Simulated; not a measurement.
# BiNaF6, HSE06: a self-consistent calculation at fixed positions

Program: an electronic-structure code (development build), plane waves with its own PAW datasets. The cell matches entry 1527497 of the Crystallography Open Database, at 1.020 times its volume per atom.

## Input

Lengths are in Å, energies in eV and positions fractional. Keys for the starting density, mixing and convergence are left out.

```yaml
crystal:
  lattice:
    - [5.505163, 0.0, 0.0]
    - [-2.752581, 4.767614, 0.0]
    - [0.0, -3.178406, 5.087674]
  atoms:
    - { symbol: Bi, position: [0.0, 0.0, 0.0] }
    - { symbol: Na, position: [0.5, 0.0, 0.5] }
    - { symbol: F, position: [0.399, 0.214, 0.24] }
    - { symbol: F, position: [0.026, 0.425, 0.24] }
    - { symbol: F, position: [0.815, 0.841, 0.24] }
    - { symbol: F, position: [0.601, 0.786, 0.76] }
    - { symbol: F, position: [0.974, 0.575, 0.76] }
    - { symbol: F, position: [0.185, 0.159, 0.76] }
kpoints:
  mp_grid: { grid: [2, 3, 2], shift: [0, 0, 0] }
magnetization:
  spin_polarized: false
scf:
  occupations: { method: fermi_dirac }
hamiltonian:
  pseudopotentials: { kind: paw }
  xc: hse06
basis:
  ecutwfc: 420
```

## Result

The hybrid ran on the mesh above. Its free energy and density were then corrected to a 4×5×4 mesh, by adding the change that a PBE run showed between the two meshes.

- Free energy: -18735.5959 eV per cell, -2341.9495 eV per atom (its zero depends on the PAW datasets)
- Valence electrons: 66
- k-points at the start of the run: 8
- Spin: not polarised

Electrons near each atom are the smooth valence density's integral over a sphere (radii in Å: Bi 1.40, Na 1.40, F 0.96). The spheres may overlap, only waves up to 11 Å⁻¹ are summed, and the values aren't ionic charges.

| Atom | Electrons |
|---|---|
| Bi 1 | 13.07 |
| Na 2 | 8.13 |
| F 3 | 6.70 |
| F 4 | 6.70 |
| F 5 | 6.70 |
| F 6 | 6.70 |
| F 7 | 6.70 |
| F 8 | 6.70 |

Long-wave Fourier components of the smooth valence density, as its integral over the cell times exp(-iG·r), in electrons:

| h k l | d, Å | Re | Im |
|---|---|---|---|
| 0 0 1 | 5.088 | 5.86 | 0.00 |
| 1 0 0 | 4.551 | 10.4 | 0.00 |
| 1 -1 0 | 4.551 | 10.4 | 0.00 |
| 0 1 -1 | 4.551 | 10.4 | 0.00 |
| 1 0 -1 | 4.043 | 15.5 | 0.00 |
| 1 -1 1 | 4.043 | 15.5 | 0.00 |
| 0 1 0 | 4.043 | 15.5 | 0.00 |
| 1 0 1 | 2.979 | 16.4 | 0.00 |
| 1 -1 -1 | 2.979 | 16.4 | 0.00 |
| 0 1 -2 | 2.979 | 16.4 | 0.00 |
| 1 1 -1 | 2.753 | -0.27 | 0.00 |
| 1 -2 1 | 2.753 | -0.27 | 0.00 |
| 2 -1 0 | 2.753 | -0.27 | 0.00 |
| 1 0 -2 | 2.571 | -5.72 | 0.00 |

This state isn't known to be the ground state.
